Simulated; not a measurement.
# Ba3Yb4O9, a composed functional: a self-consistent calculation at fixed positions

Program: an electronic-structure code (development build), plane waves with its own PAW datasets. The cell is a slab in vacuum. It was generated, and needn't be a real material.

## Input

Lengths are in Å, energies in eV and positions fractional. Keys for the starting density, mixing and convergence are left out.

```yaml
crystal:
  lattice:
    - [10.883089, 0.0, 0.0]
    - [-0.074579, 6.09134, 0.0]
    - [0.0, 0.0, 12.045951]
  atoms:
    - { symbol: Ba, position: [0.035587, 0.901804, 0.045325] }
    - { symbol: Ba, position: [0.742788, 0.905233, 0.237858] }
    - { symbol: Ba, position: [0.351275, 0.945831, 0.146665] }
    - { symbol: Yb, position: [0.971639, 0.434143, 0.29745] }
    - { symbol: Yb, position: [0.578425, 0.436245, 0.188549] }
    - { symbol: Yb, position: [0.786872, 0.443904, 0.016385] }
    - { symbol: Yb, position: [0.169138, 0.449335, 0.109077] }
    - { symbol: O, position: [0.231718, 0.163522, 0.030331] }
    - { symbol: O, position: [0.366068, 0.497753, 0.155086] }
    - { symbol: O, position: [0.502332, 0.104125, 0.321282] }
    - { symbol: O, position: [0.761407, 0.433348, 0.220155] }
    - { symbol: O, position: [0.63109, 0.675137, 0.085004] }
    - { symbol: O, position: [0.616495, 0.208606, 0.043398] }
    - { symbol: O, position: [0.98419, 0.327916, 0.113241] }
    - { symbol: O, position: [0.14958, 0.249116, 0.27943] }
    - { symbol: O, position: [0.094994, 0.713776, 0.212857] }
kpoints:
  mp_grid: { grid: [2, 3, 1], shift: [0.0, 0.0, 0.0] }
magnetization:
  spin_polarized: false
scf:
  occupations: { method: fermi_dirac }
  lower_state_search: "off"
hamiltonian:
  pseudopotentials: { kind: paw }
  xc: { exchange: { rpbe: 0.49, slater: 0.51 }, correlation: pbesol }
basis:
  ecutwfc: 420
```

## Result

- Free energy: -77189.8544 eV per cell, -4824.3659 eV per atom (its zero depends on the PAW datasets)
- Energy extrapolated to zero smearing: -77189.3706 eV per cell
- Valence electrons: 180
- k-points at the start of the run: 4
- Spin: not polarised

Electrons near each atom are the smooth valence density's integral over a sphere (radii in Å: Ba 1.40, Yb 1.40, O 0.95). The spheres may overlap, only waves up to 11 Å⁻¹ are summed, and the values aren't ionic charges.

| Atom | Electrons |
|---|---|
| Ba 1 | 7.43 |
| Ba 2 | 7.33 |
| Ba 3 | 7.40 |
| Yb 4 | 22.07 |
| Yb 5 | 22.42 |
| Yb 6 | 22.02 |
| Yb 7 | 22.37 |
| O 8 | 5.59 |
| O 9 | 5.49 |
| O 10 | 5.33 |
| O 11 | 5.62 |
| O 12 | 5.60 |
| O 13 | 5.46 |
| O 14 | 5.58 |
| O 15 | 5.43 |
| O 16 | 5.57 |

Long-wave Fourier components of the smooth valence density, as its integral over the cell times exp(-iG·r), in electrons:

| h k l | d, Å | Re | Im |
|---|---|---|---|
| 0 0 1 | 12.046 | 81.5 | -118 |
| 1 0 0 | 10.882 | 18.3 | 12.9 |
| 1 0 1 | 8.075 | 5.33 | -3.77 |
| 1 0 -1 | 8.075 | 0.12 | 14.4 |
| 0 1 0 | 6.091 | -68.8 | -37.2 |
| 0 0 2 | 6.023 | -18.5 | -59.8 |
| 2 0 0 | 5.441 | -1.23 | -31.7 |
| 0 1 1 | 5.436 | -55.4 | 33.7 |
| 0 1 -1 | 5.436 | -10.6 | -60.8 |
| 1 -1 0 | 5.343 | -20.2 | -15.3 |
| 1 1 0 | 5.288 | -16.5 | -23.0 |
| 1 0 2 | 5.270 | -8.41 | 14.2 |
| 1 0 -2 | 5.270 | 13.5 | -7.84 |
| 2 0 1 | 4.959 | -51.9 | -34.7 |

This state isn't known to be the ground state.
